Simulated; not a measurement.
# Mg4Tl2Li2SnHfPd, r2SCAN: a self-consistent calculation at fixed positions

Program: an electronic-structure code (development build), plane waves with its own PAW datasets. The cell is a stack of two films. It was generated, and needn't be a real material.

## Input

Lengths are in Å, energies in eV and positions fractional. Keys for the starting density, mixing and convergence are left out.

```yaml
crystal:
  lattice:
    - [4.56254, -0.000612, 0.023693]
    - [2.28074, 3.992405, 0.01966]
    - [0.065264, 0.024852, 12.478119]
  atoms:
    - { symbol: Mg, position: [0.872828, 0.457058, 0.040246] }
    - { symbol: Mg, position: [0.20265, 0.783409, 0.378809] }
    - { symbol: Mg, position: [0.547777, 0.104344, 0.207336] }
    - { symbol: Mg, position: [0.870456, 0.449469, 0.54339] }
    - { symbol: Tl, position: [0.86991, 0.46017, 0.292152] }
    - { symbol: Tl, position: [0.202526, 0.784247, 0.62519] }
    - { symbol: Li, position: [0.183801, 0.798482, 0.123009] }
    - { symbol: Li, position: [0.539198, 0.117196, 0.456731] }
    - { symbol: Sn, position: [0.312369, 0.009656, 0.897076] }
    - { symbol: Hf, position: [0.651186, 0.339307, 0.76696] }
    - { symbol: Pd, position: [0.967461, 0.675244, 0.835205] }
kpoints:
  mp_grid: { grid: [5, 5, 2], shift: [0.0, 0.5, 0.5] }
magnetization:
  spin_polarized: false
scf:
  occupations: { method: cold, width: 0.0665 }
  lower_state_search: "off"
hamiltonian:
  pseudopotentials: { kind: paw }
  xc: r2scan
basis:
  ecutwfc: 500
```

## Result

- Free energy: -59791.4899 eV per cell, -5435.5900 eV per atom (its zero depends on the PAW datasets)
- Energy extrapolated to zero smearing: -59791.4898 eV per cell
- Valence electrons: 130
- k-points at the start of the run: 25
- Spin: not polarised

Electrons near each atom are the smooth valence density's integral over a sphere (radii in Å: Mg 1.40, Tl 1.40, Li 1.40, Sn 1.40, Hf 1.40, Pd 1.40). The spheres may overlap, only waves up to 11 Å⁻¹ are summed, and the values aren't ionic charges.

| Atom | Electrons |
|---|---|
| Mg 1 | 8.88 |
| Mg 2 | 8.96 |
| Mg 3 | 8.94 |
| Mg 4 | 8.98 |
| Tl 5 | 11.53 |
| Tl 6 | 11.56 |
| Li 7 | 2.67 |
| Li 8 | 2.65 |
| Sn 9 | 12.41 |
| Hf 10 | 23.90 |
| Pd 11 | 17.50 |

Long-wave Fourier components of the smooth valence density, as its integral over the cell times exp(-iG·r), in electrons:

| h k l | d, Å | Re | Im |
|---|---|---|---|
| 0 0 1 | 12.477 | 5.19 | 26.5 |
| 0 0 2 | 6.239 | -26.3 | 19.4 |
| 0 0 3 | 4.159 | -14.5 | 0.21 |
| 0 1 0 | 3.993 | -18.7 | 0.20 |
| 1 0 0 | 3.962 | 11.3 | 12.7 |
| 1 1 0 | 3.961 | 8.70 | -8.94 |
| 0 1 1 | 3.807 | 4.08 | -13.8 |
| 0 1 -1 | 3.798 | 3.42 | 3.49 |
| 1 1 1 | 3.787 | -20.7 | 17.6 |
| 1 0 1 | 3.784 | -7.00 | 3.69 |
| 1 0 -1 | 3.768 | 3.58 | 4.59 |
| 1 1 -1 | 3.763 | -9.87 | -17.7 |
| 0 1 2 | 3.369 | -1.28 | 12.7 |
| 1 1 2 | 3.361 | -16.8 | -23.4 |

This state isn't known to be the ground state.
